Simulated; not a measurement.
# LaSb, r2SCAN: a self-consistent calculation at fixed positions

Program: an electronic-structure code (development build), plane waves with its own PAW datasets. The cell is a known structure type with other elements put in, at an estimated volume. It was generated, and needn't be a real material.

## Input

Lengths are in Å, energies in eV and positions fractional. Keys for the starting density, mixing and convergence are left out.

```yaml
crystal:
  lattice:
    - [0.0, 3.161051, 3.161051]
    - [3.161051, 0.0, 3.161051]
    - [3.161051, 3.161051, 0.0]
  atoms:
    - { symbol: La, position: [0.0, 0.0, 0.0] }
    - { symbol: Sb, position: [0.5, 0.5, 0.5] }
kpoints:
  mp_grid: { grid: [5, 5, 5], shift: [0.0, 0.0, 0.0] }
magnetization:
  spin_polarized: false
scf:
  occupations: { method: fermi_dirac }
  lower_state_search: "off"
hamiltonian:
  pseudopotentials: { kind: paw }
  xc: r2scan
basis:
  ecutwfc: 500
```

## Result

- Free energy: -12766.6931 eV per cell, -6383.3466 eV per atom (its zero depends on the PAW datasets)
- Energy extrapolated to zero smearing: -12766.6850 eV per cell
- Valence electrons: 26
- k-points at the start of the run: 10
- Spin: not polarised

Electrons near each atom are the smooth valence density's integral over a sphere (radii in Å: La 1.40, Sb 1.40). The spheres may overlap, only waves up to 11 Å⁻¹ are summed, and the values aren't ionic charges.

| Atom | Electrons |
|---|---|
| La 1 | 8.22 |
| Sb 2 | 13.38 |

Long-wave Fourier components of the smooth valence density, as its integral over the cell times exp(-iG·r), in electrons:

| h k l | d, Å | Re | Im |
|---|---|---|---|
| 0 0 1 | 3.650 | -5.09 | 0.00 |
| 0 1 0 | 3.650 | -5.09 | 0.00 |
| 1 0 0 | 3.650 | -5.09 | 0.00 |
| 1 1 1 | 3.650 | -5.09 | 0.00 |
| 0 1 1 | 3.161 | 13.7 | 0.00 |
| 1 0 1 | 3.161 | 13.7 | 0.00 |
| 1 1 0 | 3.161 | 13.7 | 0.00 |
| 1 2 1 | 2.235 | 8.67 | 0.00 |
| 2 1 1 | 2.235 | 8.67 | 0.00 |
| 0 1 -1 | 2.235 | 8.67 | 0.00 |
| 1 0 -1 | 2.235 | 8.67 | 0.00 |
| 1 1 2 | 2.235 | 8.67 | 0.00 |
| 1 -1 0 | 2.235 | 8.67 | 0.00 |
| 0 1 2 | 1.906 | -4.24 | 0.00 |

This state isn't known to be the ground state.
